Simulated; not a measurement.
# Tl3S6Cr3, a composed functional: a self-consistent calculation at fixed positions

Program: an electronic-structure code (development build), plane waves with its own PAW datasets. The cell is a slab in vacuum. It was generated, and needn't be a real material.

## Input

Lengths are in Å, energies in eV and positions fractional. Keys for the starting density, mixing and convergence are left out.

```yaml
crystal:
  lattice:
    - [3.462414, 0.0, 0.0]
    - [1.625661, 7.100614, 0.0]
    - [0.0, 0.0, 24.76737668]
  atoms:
    - { symbol: Tl, position: [0.6869, 0.472435, 0.36521118] }
    - { symbol: Tl, position: [0.222537, 0.41409, 0.48231052] }
    - { symbol: Tl, position: [0.760814, 0.358078, 0.60248117] }
    - { symbol: S, position: [0.360161, 0.135293, 0.38733561] }
    - { symbol: S, position: [0.895071, 0.073237, 0.51217902] }
    - { symbol: S, position: [0.403763, 0.02458, 0.63113955] }
    - { symbol: Cr, position: [0.890256, 0.987785, 0.34319339], spin: 3.0 }
    - { symbol: Cr, position: [0.458201, 0.919136, 0.46363669], spin: 3.0 }
    - { symbol: Cr, position: [0.98963, 0.872891, 0.58419093], spin: 3.0 }
    - { symbol: S, position: [0.033089, 0.771415, 0.41591056] }
    - { symbol: S, position: [0.557739, 0.719283, 0.53202598] }
    - { symbol: S, position: [0.092676, 0.655386, 0.65680661] }
kpoints:
  mp_grid: { grid: [5, 3, 1], shift: [0.5, 0.5, 0.0] }
magnetization:
  spin_polarized: true
scf:
  occupations: { method: gaussian, width: 0.1899 }
hamiltonian:
  pseudopotentials: { kind: paw }
  xc: { exchange: { rpw86: 0.71, slater: 0.29 }, correlation: pbe }
efield:
  axis: 3
  dipole_correction: true
basis:
  ecutwfc: 420
```

## Result

- Free energy: -49668.1436 eV per cell, -4139.0120 eV per atom (its zero depends on the PAW datasets)
- Energy extrapolated to zero smearing: -49668.0976 eV per cell
- Valence electrons: 117
- k-points at the start of the run: 8
- Spin: collinear
- Total spin moment of the cell: about 9.2 μB

Electrons near each atom are the smooth valence density's integral over a sphere (radii in Å: Tl 1.40, S 1.32, Cr 1.40). The spheres may overlap, only waves up to 11 Å⁻¹ are summed, and the values aren't ionic charges. The spin moments are the program's own, from other spheres that don't overlap.

| Atom | Electrons | Spin moment, μB |
|---|---|---|
| Tl 1 | 11.21 | 0.05 |
| Tl 2 | 11.24 | 0.03 |
| Tl 3 | 11.19 | -0.02 |
| S 4 | 5.50 | -0.04 |
| S 5 | 5.49 | -0.03 |
| S 6 | 5.26 | -0.10 |
| Cr 7 | 13.26 | 3.12 |
| Cr 8 | 13.74 | 2.36 |
| Cr 9 | 13.62 | 2.17 |
| S 10 | 5.49 | -0.02 |
| S 11 | 5.49 | -0.01 |
| S 12 | 5.05 | -0.26 |

Long-wave Fourier components of the smooth valence density, as its integral over the cell times exp(-iG·r), in electrons:

| h k l | d, Å | Re | Im |
|---|---|---|---|
| 0 0 1 | 24.767 | -93.4 | -6.91 |
| 0 0 2 | 12.384 | 39.6 | 6.37 |
| 0 0 3 | 8.256 | 8.42 | 1.43 |
| 0 1 0 | 7.101 | 14.9 | 7.39 |
| 0 1 1 | 6.826 | -14.6 | -10.9 |
| 0 1 -1 | 6.826 | -8.63 | -1.87 |
| 0 0 4 | 6.192 | -25.0 | -8.51 |
| 0 1 2 | 6.160 | 7.79 | 8.18 |
| 0 1 -2 | 6.160 | 1.40 | 0.71 |
| 0 1 3 | 5.383 | 0.11 | -1.46 |
| 0 1 -3 | 5.383 | 1.48 | -4.66 |
| 0 0 5 | 4.954 | 12.2 | 6.36 |
| 0 1 4 | 4.667 | -3.36 | -3.19 |
| 0 1 -4 | 4.667 | 0.16 | 7.52 |

A later search on this cell and these settings reached a state 1.2 meV per atom lower, so the state above isn't the ground state.
